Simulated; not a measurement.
# CuTi2S4, LDA: a self-consistent calculation at fixed positions

Program: an electronic-structure code (development build), plane waves with its own PAW datasets. The cell is a known structure type with other elements put in, at an estimated volume. It was generated, and needn't be a real material.

## Input

Lengths are in Å, energies in eV and positions fractional. Keys for the starting density, mixing and convergence are left out.

```yaml
crystal:
  lattice:
    - [0.0, 3.443811, 0.0]
    - [5.964797, 0.0, 0.0]
    - [-2.971948, 1.721906, -5.985829]
  atoms:
    - { symbol: Cu, position: [0.0, 0.0, 0.0], spin: 1, spin_axis: [-0.80789, 0.51974, 0.2778] }
    - { symbol: Ti, position: [0.25, 0.75, 0.5], spin: 1, spin_axis: [0.65516, 0.39971, 0.64109] }
    - { symbol: Ti, position: [0.75, 0.25, 0.5], spin: 1, spin_axis: [-0.21727, -0.54864, 0.80733] }
    - { symbol: S, position: [0.375, 0.95833, 0.25] }
    - { symbol: S, position: [0.625, 0.04167, 0.75] }
    - { symbol: S, position: [0.875, 0.45833, 0.25] }
    - { symbol: S, position: [0.125, 0.54167, 0.75] }
kpoints:
  mp_grid: { grid: [5, 4, 3], shift: [0.5, 0.5, 0.0] }
magnetization:
  noncollinear: true
  spin_orbit: false
scf:
  occupations: { method: gaussian, width: 0.1197 }
hamiltonian:
  pseudopotentials: { kind: paw }
  xc: lda
basis:
  ecutwfc: 420
```

## Result

- Free energy: -14942.5583 eV per cell, -2134.6512 eV per atom (its zero depends on the PAW datasets)
- Energy extrapolated to zero smearing: -14942.5451 eV per cell
- Valence electrons: 67
- k-points at the start of the run: 60
- Spin: spinor wavefunctions, with every site's spin moment under 0.01 μB

Electrons near each atom are the smooth valence density's integral over a sphere (radii in Å: Cu 1.40, Ti 1.40, S 1.32). The spheres may overlap, only waves up to 11 Å⁻¹ are summed, and the values aren't ionic charges.

| Atom | Electrons |
|---|---|
| Cu 1 | 18.52 |
| Ti 2 | 10.95 |
| Ti 3 | 10.95 |
| S 4 | 5.41 |
| S 5 | 5.41 |
| S 6 | 5.35 |
| S 7 | 5.35 |

Long-wave Fourier components of the smooth valence density, as the integral over the cell of the density times exp(-iG·r), in electrons:

| h k l | d, Å | Re | Im |
|---|---|---|---|
| 0 0 1 | 5.986 | -2.96 | 0.00 |
| 0 1 0 | 5.343 | 17.1 | 0.00 |
| 0 1 -1 | 5.335 | 17.2 | 0.00 |
| 0 1 1 | 3.319 | 15.1 | 0.00 |
| 0 1 -2 | 3.314 | 15.1 | 0.00 |
| 1 0 0 | 3.310 | 15.1 | 0.00 |
| 1 0 1 | 3.310 | 15.1 | 0.00 |
| 0 0 2 | 2.993 | 18.5 | 0.00 |
| 1 1 0 | 2.982 | 23.7 | 0.00 |
| 1 -1 1 | 2.982 | 23.7 | 0.00 |
| 0 2 -1 | 2.982 | 23.7 | 0.00 |
| 0 2 0 | 2.671 | 7.88 | 0.00 |
| 1 1 1 | 2.670 | -6.50 | 0.00 |
| 1 -1 0 | 2.670 | -6.50 | 0.00 |

This state isn't known to be the ground state.
